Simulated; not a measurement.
# Ba2YO6Re, r2SCAN: a self-consistent calculation at fixed positions

Program: an electronic-structure code (development build), plane waves with its own PAW datasets. The cell is strained, with displaced atoms. It was generated, and needn't be a real material.

## Input

Lengths are in Å, energies in eV and positions fractional. Keys for the starting density, mixing and convergence are left out.

```yaml
crystal:
  lattice:
    - [-0.023818, 4.110753, 4.097822]
    - [4.217983, -0.088626, 4.162631]
    - [4.183517, 4.141096, -0.054161]
  atoms:
    - { symbol: Ba, position: [0.247396, 0.25186, 0.245987] }
    - { symbol: Ba, position: [0.741765, 0.747003, 0.758206] }
    - { symbol: "Y", position: [0.498729, 0.493649, 0.505638] }
    - { symbol: O, position: [0.751182, 0.245664, 0.253334] }
    - { symbol: O, position: [0.253318, 0.750496, 0.259778] }
    - { symbol: O, position: [0.253438, 0.749155, 0.75205] }
    - { symbol: O, position: [0.750731, 0.24584, 0.755443] }
    - { symbol: O, position: [0.253962, 0.240807, 0.76561] }
    - { symbol: O, position: [0.751593, 0.746258, 0.254744] }
    - { symbol: Re, position: [0.003347, 0.994755, 0.989124] }
kpoints:
  mp_grid: { grid: [4, 4, 4], shift: [0.0, 0.5, 0.0] }
magnetization:
  spin_polarized: false
scf:
  occupations: { method: fermi_dirac }
  lower_state_search: "off"
hamiltonian:
  pseudopotentials: { kind: paw }
  xc: r2scan
basis:
  ecutwfc: 500
```

## Result

- Free energy: -30092.2585 eV per cell, -3009.2259 eV per atom (its zero depends on the PAW datasets)
- Energy extrapolated to zero smearing: -30092.1547 eV per cell
- Valence electrons: 82
- k-points at the start of the run: 32
- Spin: not polarised

Electrons near each atom are the smooth valence density's integral over a sphere (radii in Å: Ba 1.40, Y 1.40, O 0.95, Re 1.40). The spheres may overlap, only waves up to 11 Å⁻¹ are summed, and the values aren't ionic charges.

| Atom | Electrons |
|---|---|
| Ba 1 | 7.36 |
| Ba 2 | 7.36 |
| Y 3 | 9.71 |
| O 4 | 5.70 |
| O 5 | 5.71 |
| O 6 | 5.73 |
| O 7 | 5.73 |
| O 8 | 5.73 |
| O 9 | 5.71 |
| Re 10 | 13.60 |

Long-wave Fourier components of the smooth valence density, as its integral over the cell times exp(-iG·r), in electrons:

| h k l | d, Å | Re | Im |
|---|---|---|---|
| 0 1 0 | 4.899 | 3.76 | 0.07 |
| 0 0 1 | 4.846 | 4.10 | 0.94 |
| 1 0 0 | 4.798 | 2.97 | -0.29 |
| 1 1 1 | 4.762 | 2.81 | 0.76 |
| 0 1 1 | 4.212 | 17.3 | 0.58 |
| 1 0 1 | 4.169 | 17.3 | -0.48 |
| 1 1 0 | 4.156 | 17.3 | -0.18 |
| 0 1 -1 | 2.986 | 11.0 | -0.96 |
| 1 -1 0 | 2.984 | 10.9 | -0.42 |
| 1 2 1 | 2.962 | 10.8 | 1.02 |
| 1 0 -1 | 2.955 | 10.7 | -0.29 |
| 1 1 2 | 2.943 | 10.6 | 1.35 |
| 2 1 1 | 2.902 | 10.4 | 1.75 |
| 0 2 1 | 2.553 | 2.40 | 0.71 |

This state isn't known to be the ground state.
